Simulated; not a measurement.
# In2V2O8, a composed functional: a self-consistent calculation at fixed positions

Program: an electronic-structure code (development build), plane waves with its own PAW datasets. The cell matches entry 4336635 of the Crystallography Open Database, at 1.039 times its volume per atom.

## Input

Lengths are in Å, energies in eV and positions fractional. Keys for the starting density, mixing and convergence are left out.

```yaml
crystal:
  lattice:
    - [2.90592703, 4.30065046, 0.0]
    - [2.90592703, -4.30065046, 0.0]
    - [0.0, 0.0, -6.66671723]
  atoms:
    - { symbol: In, position: [0.0, 0.0, 0.0] }
    - { symbol: In, position: [0.0, 0.0, 0.5] }
    - { symbol: V, position: [0.3617, 0.6383, 0.75] }
    - { symbol: V, position: [0.6383, 0.3617, 0.25] }
    - { symbol: O, position: [0.7399, 0.7737, 0.75] }
    - { symbol: O, position: [0.2601, 0.2263, 0.25] }
    - { symbol: O, position: [0.7737, 0.7399, 0.25] }
    - { symbol: O, position: [0.2263, 0.2601, 0.75] }
    - { symbol: O, position: [0.7492, 0.2508, 0.0427] }
    - { symbol: O, position: [0.2508, 0.7492, 0.5427] }
    - { symbol: O, position: [0.2508, 0.7492, 0.9573] }
    - { symbol: O, position: [0.7492, 0.2508, 0.4573] }
kpoints:
  mp_grid: { grid: [4, 4, 3], shift: [0.0, 0.0, 0.0] }
magnetization:
  spin_polarized: false
scf:
  occupations: { method: fermi_dirac }
  lower_state_search: "off"
hamiltonian:
  pseudopotentials: { kind: paw }
  xc: { exchange: slater, correlation: pbe }
basis:
  ecutwfc: 420
```

## Result

- Free energy: -20858.1585 eV per cell, -1738.1799 eV per atom (its zero depends on the PAW datasets)
- Energy extrapolated to zero smearing: -20858.1585 eV per cell
- Valence electrons: 100
- k-points at the start of the run: 14
- Spin: not polarised

Electrons near each atom are the smooth valence density's integral over a sphere (radii in Å: In 1.40, V 1.40, O 0.95). The spheres may overlap, only waves up to 11 Å⁻¹ are summed, and the values aren't ionic charges.

| Atom | Electrons |
|---|---|
| In 1 | 11.57 |
| In 2 | 11.57 |
| V 3 | 14.40 |
| V 4 | 14.40 |
| O 5 | 5.62 |
| O 6 | 5.62 |
| O 7 | 5.62 |
| O 8 | 5.62 |
| O 9 | 5.63 |
| O 10 | 5.63 |
| O 11 | 5.63 |
| O 12 | 5.63 |

Long-wave Fourier components of the smooth valence density, as its integral over the cell times exp(-iG·r), in electrons:

| h k l | d, Å | Re | Im |
|---|---|---|---|
| 0 1 0 | 4.816 | 7.37 | 0.00 |
| 1 0 0 | 4.816 | 7.37 | 0.00 |
| 1 -1 0 | 4.301 | 15.0 | 0.00 |
| 0 1 1 | 3.904 | -19.7 | 0.00 |
| 0 1 -1 | 3.904 | 19.7 | 0.00 |
| 1 0 1 | 3.904 | 19.7 | 0.00 |
| 1 0 -1 | 3.904 | -19.7 | 0.00 |
| 1 -1 1 | 3.614 | -22.1 | 0.00 |
| 1 -1 -1 | 3.614 | 22.1 | 0.00 |
| 0 0 2 | 3.333 | -4.12 | 0.00 |
| 1 1 0 | 2.906 | 30.4 | 0.00 |
| 0 1 2 | 2.741 | 22.9 | 0.00 |
| 0 1 -2 | 2.741 | 22.9 | 0.00 |
| 1 0 2 | 2.741 | 22.9 | 0.00 |

This state isn't known to be the ground state.
